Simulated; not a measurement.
# Rh2LuSi2, r2SCAN: a self-consistent calculation at fixed positions

Program: an electronic-structure code (development build), plane waves with its own PAW datasets. The cell is a known structure type with other elements put in, then strained and with its atoms displaced. It was generated, and needn't be a real material.

## Input

Lengths are in Å, energies in eV and positions fractional. Keys for the starting density, mixing and convergence are left out.

```yaml
crystal:
  lattice:
    - [-0.055444, 4.185944, 0.003048]
    - [4.235324, -0.055444, -0.017416]
    - [2.110175, 2.061709, -4.849774]
  atoms:
    - { symbol: Rh, position: [0.746649, 0.225681, 0.519086] }
    - { symbol: Rh, position: [0.276725, 0.734206, 0.500991] }
    - { symbol: Lu, position: [0.01857, 0.993426, 0.996074] }
    - { symbol: Si, position: [0.366841, 0.39278, 0.257875] }
    - { symbol: Si, position: [0.610434, 0.61575, 0.76517] }
kpoints:
  mp_grid: { grid: [5, 5, 4], shift: [0.5, 0.0, 0.5] }
magnetization:
  spin_polarized: false
scf:
  occupations: { method: fermi_dirac }
  lower_state_search: "off"
hamiltonian:
  pseudopotentials: { kind: paw }
  xc: r2scan
basis:
  ecutwfc: 500
```

## Result

- Free energy: -28857.5858 eV per cell, -5771.5172 eV per atom (its zero depends on the PAW datasets)
- Energy extrapolated to zero smearing: -28857.5418 eV per cell
- Valence electrons: 67
- k-points at the start of the run: 50
- Spin: not polarised

Electrons near each atom are the smooth valence density's integral over a sphere (radii in Å: Rh 1.40, Lu 1.40, Si 1.40). The spheres may overlap, only waves up to 11 Å⁻¹ are summed, and the values aren't ionic charges.

| Atom | Electrons |
|---|---|
| Rh 1 | 16.49 |
| Rh 2 | 16.51 |
| Lu 3 | 22.72 |
| Si 4 | 3.79 |
| Si 5 | 3.79 |

Long-wave Fourier components of the smooth valence density, as its integral over the cell times exp(-iG·r), in electrons:

| h k l | d, Å | Re | Im |
|---|---|---|---|
| 0 0 1 | 4.843 | -6.94 | 2.29 |
| 0 1 1 | 3.891 | 17.7 | 1.59 |
| 0 1 0 | 3.868 | 17.2 | 0.97 |
| 1 0 0 | 3.843 | 14.1 | -2.28 |
| 1 0 1 | 3.840 | 17.6 | -1.91 |
| 1 -1 0 | 3.016 | -2.00 | 1.85 |
| 1 1 1 | 2.938 | -2.21 | -0.70 |
| 0 1 2 | 2.578 | 14.7 | 1.26 |
| 1 -1 -1 | 2.568 | 33.3 | -5.36 |
| 1 0 -1 | 2.558 | 18.8 | -2.09 |
| 0 1 -1 | 2.557 | 14.6 | -0.02 |
| 1 0 2 | 2.554 | 16.5 | -1.16 |
| 1 -1 1 | 2.553 | 33.1 | -6.85 |
| 1 1 2 | 2.517 | 33.2 | -1.71 |

This state isn't known to be the ground state.
